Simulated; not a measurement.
# Au3Pr3In3, PBE: a self-consistent calculation at fixed positions

Program: an electronic-structure code (development build), plane waves with its own PAW datasets. The cell matches entry 1510195 of the Crystallography Open Database, at 0.999 times its volume per atom.

## Input

Lengths are in Å, energies in eV and positions fractional. Keys for the starting density, mixing and convergence are left out.

```yaml
crystal:
  lattice:
    - [7.697971, 0.0, 0.0]
    - [-3.848986, 6.666643, 0.0]
    - [0.0, 0.0, 4.193895]
  atoms:
    - { symbol: Au, position: [0.3333, 0.6667, 0.0] }
    - { symbol: Au, position: [0.6667, 0.3333, 0.0] }
    - { symbol: Au, position: [0.0, 0.0, 0.5] }
    - { symbol: Pr, position: [0.585, 0.0, 0.5] }
    - { symbol: Pr, position: [0.415, 0.415, 0.5] }
    - { symbol: Pr, position: [0.0, 0.585, 0.5] }
    - { symbol: In, position: [0.245, 0.0, 0.0] }
    - { symbol: In, position: [0.755, 0.755, 0.0] }
    - { symbol: In, position: [0.0, 0.245, 0.0] }
kpoints:
  mp_grid: { grid: [3, 3, 4], shift: [0.0, 0.0, 0.0] }
magnetization:
  spin_polarized: false
scf:
  occupations: { method: fermi_dirac }
  lower_state_search: "off"
hamiltonian:
  pseudopotentials: { kind: paw }
  xc: pbe
basis:
  ecutwfc: 420
```

## Result

- Free energy: -77049.7562 eV per cell, -8561.0840 eV per atom (its zero depends on the PAW datasets)
- Energy extrapolated to zero smearing: -77049.0341 eV per cell
- Valence electrons: 135
- k-points at the start of the run: 12
- Spin: not polarised

Electrons near each atom are the smooth valence density's integral over a sphere (radii in Å: Au 1.40, Pr 1.40, In 1.40). The spheres may overlap, only waves up to 11 Å⁻¹ are summed, and the values aren't ionic charges.

| Atom | Electrons |
|---|---|
| Au 1 | 17.92 |
| Au 2 | 17.92 |
| Au 3 | 17.98 |
| Pr 4 | 10.41 |
| Pr 5 | 10.41 |
| Pr 6 | 10.41 |
| In 7 | 11.55 |
| In 8 | 11.55 |
| In 9 | 11.55 |

Long-wave Fourier components of the smooth valence density, as its integral over the cell times exp(-iG·r), in electrons:

| h k l | d, Å | Re | Im |
|---|---|---|---|
| 0 1 0 | 6.667 | 4.45 | 0.00 |
| 1 0 0 | 6.667 | 4.45 | 0.00 |
| 1 -1 0 | 6.667 | 4.43 | 0.00 |
| 0 0 1 | 4.194 | 19.1 | 0.00 |
| 1 1 0 | 3.849 | 24.3 | -3.46 |
| 1 -2 0 | 3.849 | 24.3 | -3.46 |
| 2 -1 0 | 3.849 | 24.3 | 3.46 |
| 0 1 1 | 3.550 | -12.6 | 0.00 |
| 0 1 -1 | 3.550 | -12.6 | 0.00 |
| 1 0 1 | 3.550 | -12.6 | 0.00 |
| 1 0 -1 | 3.550 | -12.6 | 0.00 |
| 1 -1 1 | 3.550 | -12.6 | 0.00 |
| 1 -1 -1 | 3.550 | -12.6 | 0.00 |
| 0 2 0 | 3.333 | 4.28 | 0.00 |

This state isn't known to be the ground state.
